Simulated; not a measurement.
# Sb2Fe2F4Pt4, r2SCAN: a self-consistent calculation at fixed positions

Program: an electronic-structure code (development build), plane waves with its own PAW datasets. The cell is a known structure type with other elements put in, at an estimated volume. It was generated, and needn't be a real material.

## Input

Lengths are in Å, energies in eV and positions fractional. Keys for the starting density, mixing and convergence are left out.

```yaml
crystal:
  lattice:
    - [0.0, 5.276667, 0.0]
    - [6.336095, -2.638333, 0.0]
    - [1.405164, 0.0, -5.679302]
  atoms:
    - { symbol: Sb, position: [0.18497, 0.0, 0.75] }
    - { symbol: Sb, position: [0.81503, 0.0, 0.25] }
    - { symbol: Fe, position: [0.5, 0.5, 0.0] }
    - { symbol: Fe, position: [0.0, 0.5, 0.5] }
    - { symbol: F, position: [0.7438, 0.3928, 0.8171] }
    - { symbol: F, position: [0.351, 0.6072, 0.6829] }
    - { symbol: F, position: [0.2562, 0.6072, 0.1829] }
    - { symbol: F, position: [0.649, 0.3928, 0.3171] }
    - { symbol: Pt, position: [0.1858, 0.1958, 0.0325] }
    - { symbol: Pt, position: [0.99, 0.8042, 0.4675] }
    - { symbol: Pt, position: [0.8142, 0.8042, 0.9675] }
    - { symbol: Pt, position: [0.01, 0.1958, 0.5325] }
kpoints:
  mp_grid: { grid: [4, 3, 3], shift: [0.5, 0.5, 0.5] }
magnetization:
  spin_polarized: false
scf:
  occupations: { method: methfessel_paxton, width: 0.0142 }
  lower_state_search: "off"
hamiltonian:
  pseudopotentials: { kind: paw }
  xc: r2scan
basis:
  ecutwfc: 500
```

## Result

- Free energy: -75335.2444 eV per cell, -6277.9370 eV per atom (its zero depends on the PAW datasets)
- Energy extrapolated to zero smearing: -75335.2445 eV per cell
- Valence electrons: 162
- k-points at the start of the run: 18
- Spin: not polarised

Electrons near each atom are the smooth valence density's integral over a sphere (radii in Å: Sb 1.40, Fe 1.40, F 0.96, Pt 1.40). The spheres may overlap, only waves up to 11 Å⁻¹ are summed, and the values aren't ionic charges.

| Atom | Electrons |
|---|---|
| Sb 1 | 14.68 |
| Sb 2 | 14.68 |
| Fe 3 | 16.63 |
| Fe 4 | 16.63 |
| F 5 | 6.67 |
| F 6 | 6.67 |
| F 7 | 6.67 |
| F 8 | 6.67 |
| Pt 9 | 17.87 |
| Pt 10 | 17.86 |
| Pt 11 | 17.87 |
| Pt 12 | 17.86 |

Long-wave Fourier components of the smooth valence density, as its integral over the cell times exp(-iG·r), in electrons:

| h k l | d, Å | Re | Im |
|---|---|---|---|
| 0 1 0 | 6.151 | -2.87 | 0.00 |
| 1 0 0 | 4.849 | 42.1 | 0.00 |
| 1 -1 0 | 4.849 | 42.1 | 0.00 |
| 1 0 1 | 3.873 | -25.6 | 0.00 |
| 1 -1 -1 | 3.873 | 25.6 | 0.00 |
| 1 0 -1 | 3.527 | -48.2 | 0.00 |
| 1 -1 1 | 3.527 | 48.3 | 0.00 |
| 1 -2 0 | 3.238 | 15.2 | 0.00 |
| 1 1 0 | 3.238 | 15.2 | 0.00 |
| 0 2 0 | 3.075 | 11.5 | 0.00 |
| 1 -2 -1 | 3.075 | -22.4 | 0.00 |
| 1 1 1 | 3.075 | 22.4 | 0.00 |
| 0 1 2 | 2.852 | -20.9 | 0.00 |
| 0 0 2 | 2.840 | 29.1 | 0.00 |

This state isn't known to be the ground state.
